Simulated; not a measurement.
# C4PtRb2Cs2Ir, a composed functional: a self-consistent calculation at fixed positions

Program: an electronic-structure code (development build), plane waves with its own PAW datasets. The cell is a stack of two films. It was generated, and needn't be a real material.

## Input

Lengths are in Å, energies in eV and positions fractional. Keys for the starting density, mixing and convergence are left out.

```yaml
crystal:
  lattice:
    - [5.365136, 0.09452, -0.030819]
    - [0.092938, 5.175751, 0.00768]
    - [-0.058983, 0.014948, 10.768833]
  atoms:
    - { symbol: C, position: [0.786451, 0.79667, 0.074842] }
    - { symbol: C, position: [0.01268, 0.779207, 0.067731] }
    - { symbol: Pt, position: [0.408829, 0.780849, 0.073751] }
    - { symbol: Rb, position: [0.666763, 0.771852, 0.363069] }
    - { symbol: Rb, position: [0.109551, 0.297362, 0.212465] }
    - { symbol: Cs, position: [0.906517, 0.762311, 0.708592] }
    - { symbol: Cs, position: [0.417348, 0.204239, 0.868808] }
    - { symbol: Ir, position: [0.414791, 0.464185, 0.545178] }
    - { symbol: C, position: [0.409725, 0.850253, 0.548052] }
    - { symbol: C, position: [0.410744, 0.108379, 0.554175] }
kpoints:
  mp_grid: { grid: [4, 4, 2], shift: [0.0, 0.0, 0.5] }
magnetization:
  spin_polarized: false
scf:
  occupations: { method: methfessel_paxton, width: 0.081 }
  lower_state_search: "off"
hamiltonian:
  pseudopotentials: { kind: paw }
  xc: { exchange: { rpbe: 0.24, slater: 0.76 }, correlation: pbe }
basis:
  ecutwfc: 420
```

## Result

- Free energy: -42194.4874 eV per cell, -4219.4487 eV per atom (its zero depends on the PAW datasets)
- Energy extrapolated to zero smearing: -42194.4875 eV per cell
- Valence electrons: 87
- k-points at the start of the run: 16
- Spin: not polarised

Electrons near each atom are the smooth valence density's integral over a sphere (radii in Å: C 1.06, Pt 1.40, Rb 1.40, Cs 1.40, Ir 1.40). The spheres may overlap, only waves up to 11 Å⁻¹ are summed, and the values aren't ionic charges.

| Atom | Electrons |
|---|---|
| C 1 | 4.34 |
| C 2 | 4.30 |
| Pt 3 | 17.09 |
| Rb 4 | 7.56 |
| Rb 5 | 7.45 |
| Cs 6 | 6.67 |
| Cs 7 | 6.68 |
| Ir 8 | 16.26 |
| C 9 | 4.16 |
| C 10 | 4.27 |

Long-wave Fourier components of the smooth valence density, as its integral over the cell times exp(-iG·r), in electrons:

| h k l | d, Å | Re | Im |
|---|---|---|---|
| 0 0 1 | 10.768 | -0.57 | -4.73 |
| 0 0 2 | 5.384 | 18.5 | -23.0 |
| 1 0 0 | 5.362 | -25.3 | -14.4 |
| 0 1 0 | 5.173 | -3.68 | 19.5 |
| 1 0 -1 | 4.822 | 7.72 | 0.98 |
| 1 0 1 | 4.779 | 7.98 | -4.39 |
| 0 1 1 | 4.669 | 19.8 | 8.93 |
| 0 1 -1 | 4.657 | 5.13 | 12.1 |
| 1 0 -2 | 3.821 | -11.6 | -14.3 |
| 1 1 0 | 3.791 | -5.88 | -0.14 |
| 1 0 2 | 3.778 | -34.2 | -5.46 |
| 0 1 2 | 3.736 | 8.24 | 12.9 |
| 0 1 -2 | 3.724 | -15.4 | 6.13 |
| 1 -1 0 | 3.659 | 11.6 | 9.14 |

This state isn't known to be the ground state.
